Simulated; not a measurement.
# H2Ba, a composed functional: a self-consistent calculation at fixed positions

Program: an electronic-structure code (development build), plane waves with its own PAW datasets. The cell is a known structure type with other elements put in, at an estimated volume. It was generated, and needn't be a real material.

## Input

Lengths are in Å, energies in eV and positions fractional. Keys for the starting density, mixing and convergence are left out.

```yaml
crystal:
  lattice:
    - [0.0, 3.329352, 3.329352]
    - [3.329352, 0.0, 3.329352]
    - [3.329352, 3.329352, 0.0]
  atoms:
    - { symbol: H, position: [0.25, 0.25, 0.25] }
    - { symbol: H, position: [0.75, 0.75, 0.75] }
    - { symbol: Ba, position: [0.0, 0.0, 0.0] }
kpoints:
  mp_grid: { grid: [3, 3, 3], shift: [0, 0, 0] }
magnetization:
  spin_polarized: false
scf:
  occupations: { method: fermi_dirac }
hamiltonian:
  pseudopotentials: { kind: paw }
  xc: { exchange: pbesol, correlation: pbesol, exx: { coeff: 0.323 } }
basis:
  ecutwfc: 420
```

## Result

The hybrid ran on the mesh above. Its free energy and density were then corrected to a 5×5×5 mesh, by adding the change that a PBEsol run showed between the two meshes.

- Free energy: -5932.1646 eV per cell, -1977.3882 eV per atom (its zero depends on the PAW datasets)
- Valence electrons: 12
- k-points at the start of the run: 4
- Spin: not polarised

Electrons near each atom are the smooth valence density's integral over a sphere (radii in Å: H 0.66, Ba 1.40). The spheres may overlap, only waves up to 11 Å⁻¹ are summed, and the values aren't ionic charges.

| Atom | Electrons |
|---|---|
| H 1 | 0.60 |
| H 2 | 0.60 |
| Ba 3 | 7.28 |

Long-wave Fourier components of the smooth valence density, as the integral over the cell of the density times exp(-iG·r), in electrons:

| h k l | d, Å | Re | Im |
|---|---|---|---|
| 0 0 1 | 3.844 | 4.96 | 0.00 |
| 0 1 0 | 3.844 | 4.96 | 0.00 |
| 1 0 0 | 3.844 | 4.96 | 0.00 |
| 1 1 1 | 3.844 | 4.96 | 0.00 |
| 0 1 1 | 3.329 | 2.24 | 0.00 |
| 1 0 1 | 3.329 | 2.24 | 0.00 |
| 1 1 0 | 3.329 | 2.24 | 0.00 |
| 1 2 1 | 2.354 | 3.14 | 0.00 |
| 2 1 1 | 2.354 | 3.14 | 0.00 |
| 0 1 -1 | 2.354 | 3.14 | 0.00 |
| 1 0 -1 | 2.354 | 3.14 | 0.00 |
| 1 1 2 | 2.354 | 3.14 | 0.00 |
| 1 -1 0 | 2.354 | 3.14 | 0.00 |
| 0 1 2 | 2.008 | 1.00 | 0.00 |

This state isn't known to be the ground state.
